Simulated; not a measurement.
# Yb2Ge2Al2, PBE: a self-consistent calculation at fixed positions

Program: an electronic-structure code (development build), plane waves with its own PAW datasets. The cell is a known structure type with other elements put in, then strained and with its atoms displaced. It was generated, and needn't be a real material.

## Input

Lengths are in Å, energies in eV and positions fractional. Keys for the starting density, mixing and convergence are left out.

```yaml
crystal:
  lattice:
    - [0.195093, 4.113196, 0.071619]
    - [3.981242, 0.195093, -0.011971]
    - [2.108636, 2.031685, -6.981969]
  atoms:
    - { symbol: Yb, position: [0.045549, 0.981709, 0.983381] }
    - { symbol: Yb, position: [0.700936, 0.267108, 0.506074] }
    - { symbol: Ge, position: [0.419209, 0.463309, 0.175027] }
    - { symbol: Ge, position: [0.171077, 0.700719, 0.661935] }
    - { symbol: Al, position: [0.61961, 0.600176, 0.82713] }
    - { symbol: Al, position: [0.327583, 0.823876, 0.33662] }
kpoints:
  mp_grid: { grid: [5, 5, 3], shift: [0.5, 0.0, 0.5] }
magnetization:
  spin_polarized: false
scf:
  occupations: { method: methfessel_paxton, width: 0.0201 }
  lower_state_search: "off"
hamiltonian:
  pseudopotentials: { kind: paw }
  xc: pbe
basis:
  ecutwfc: 420
```

## Result

- Free energy: -37256.1084 eV per cell, -6209.3514 eV per atom (its zero depends on the PAW datasets)
- Energy extrapolated to zero smearing: -37256.1084 eV per cell
- Valence electrons: 82
- k-points at the start of the run: 38
- Spin: not polarised

Electrons near each atom are the smooth valence density's integral over a sphere (radii in Å: Yb 1.40, Ge 1.40, Al 1.40). The spheres may overlap, only waves up to 11 Å⁻¹ are summed, and the values aren't ionic charges.

| Atom | Electrons |
|---|---|
| Yb 1 | 22.15 |
| Yb 2 | 22.16 |
| Ge 3 | 13.43 |
| Ge 4 | 13.44 |
| Al 5 | 2.49 |
| Al 6 | 2.72 |

Long-wave Fourier components of the smooth valence density, as its integral over the cell times exp(-iG·r), in electrons:

| h k l | d, Å | Re | Im |
|---|---|---|---|
| 0 0 1 | 7.008 | -1.15 | 2.69 |
| 1 0 0 | 3.970 | 6.47 | -2.81 |
| 1 0 1 | 3.895 | 18.1 | -5.09 |
| 0 1 1 | 3.826 | 6.30 | 21.2 |
| 0 1 0 | 3.809 | 2.06 | -6.75 |
| 0 0 2 | 3.504 | 23.4 | -14.1 |
| 1 0 -1 | 3.136 | 12.5 | -31.0 |
| 0 1 2 | 3.037 | 25.5 | -3.96 |
| 1 0 2 | 3.028 | 4.43 | 23.5 |
| 0 1 -1 | 3.012 | 24.2 | 5.17 |
| 1 1 1 | 2.998 | -0.28 | -5.40 |
| 1 1 0 | 2.776 | 44.4 | 12.8 |
| 1 1 2 | 2.737 | 35.3 | -14.8 |
| 1 -1 0 | 2.722 | -0.14 | -11.4 |

This state isn't known to be the ground state.
